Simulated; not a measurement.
# Pt4Mo4Er4, PBE: a self-consistent calculation at fixed positions

Program: an electronic-structure code (development build), plane waves with its own PAW datasets. The cell is a known structure type with other elements put in, then strained and with its atoms displaced. It was generated, and needn't be a real material.

## Input

Lengths are in Å, energies in eV and positions fractional. Keys for the starting density, mixing and convergence are left out.

```yaml
crystal:
  lattice:
    - [7.132565, 0.04125, -0.009109]
    - [0.025733, 4.387207, 0.016468]
    - [-0.009118, 0.026425, 7.009562]
  atoms:
    - { symbol: Pt, position: [0.799766, 0.262857, 0.607518] }
    - { symbol: Pt, position: [0.704853, 0.757496, 0.128042] }
    - { symbol: Pt, position: [0.330784, 0.249196, 0.897335] }
    - { symbol: Pt, position: [0.196459, 0.726885, 0.420051] }
    - { symbol: Mo, position: [0.167751, 0.249748, 0.565257] }
    - { symbol: Mo, position: [0.364422, 0.760402, 0.090309] }
    - { symbol: Mo, position: [0.664401, 0.265058, 0.916117] }
    - { symbol: Mo, position: [0.845053, 0.757596, 0.423392] }
    - { symbol: Er, position: [0.006595, 0.287924, 0.170504] }
    - { symbol: Er, position: [0.497452, 0.748726, 0.684654] }
    - { symbol: Er, position: [0.520115, 0.261186, 0.311317] }
    - { symbol: Er, position: [0.007491, 0.791646, 0.804318] }
kpoints:
  mp_grid: { grid: [3, 4, 3], shift: [0.0, 0.0, 0.5] }
magnetization:
  spin_polarized: false
scf:
  occupations: { method: fermi_dirac }
  lower_state_search: "off"
hamiltonian:
  pseudopotentials: { kind: paw }
  xc: pbe
basis:
  ecutwfc: 420
```

## Result

- Free energy: -118261.4514 eV per cell, -9855.1209 eV per atom (its zero depends on the PAW datasets)
- Energy extrapolated to zero smearing: -118260.4134 eV per cell
- Valence electrons: 216
- k-points at the start of the run: 19
- Spin: not polarised

Electrons near each atom are the smooth valence density's integral over a sphere (radii in Å: Pt 1.40, Mo 1.40, Er 1.40). The spheres may overlap, only waves up to 11 Å⁻¹ are summed, and the values aren't ionic charges.

| Atom | Electrons |
|---|---|
| Pt 1 | 17.42 |
| Pt 2 | 17.50 |
| Pt 3 | 17.39 |
| Pt 4 | 17.49 |
| Mo 5 | 13.02 |
| Mo 6 | 12.90 |
| Mo 7 | 13.05 |
| Mo 8 | 13.12 |
| Er 9 | 20.17 |
| Er 10 | 20.24 |
| Er 11 | 20.27 |
| Er 12 | 20.20 |

Long-wave Fourier components of the smooth valence density, as its integral over the cell times exp(-iG·r), in electrons:

| h k l | d, Å | Re | Im |
|---|---|---|---|
| 1 0 0 | 7.132 | -3.42 | 2.77 |
| 0 0 1 | 7.009 | -3.11 | 0.28 |
| 1 0 -1 | 5.006 | -12.8 | 0.51 |
| 1 0 1 | 4.993 | -4.98 | 2.02 |
| 0 1 0 | 4.387 | -3.22 | -0.19 |
| 1 1 0 | 3.756 | 3.05 | 2.15 |
| 0 1 1 | 3.731 | -8.28 | 2.13 |
| 1 -1 0 | 3.717 | -1.37 | -1.66 |
| 0 1 -1 | 3.706 | 12.9 | -12.4 |
| 2 0 0 | 3.566 | 13.3 | -1.28 |
| 0 0 2 | 3.505 | -12.0 | -5.56 |
| 1 1 1 | 3.318 | -10.8 | 7.47 |
| 1 1 -1 | 3.304 | -11.5 | -13.3 |
| 1 -1 -1 | 3.295 | 6.19 | -2.93 |

This state isn't known to be the ground state.
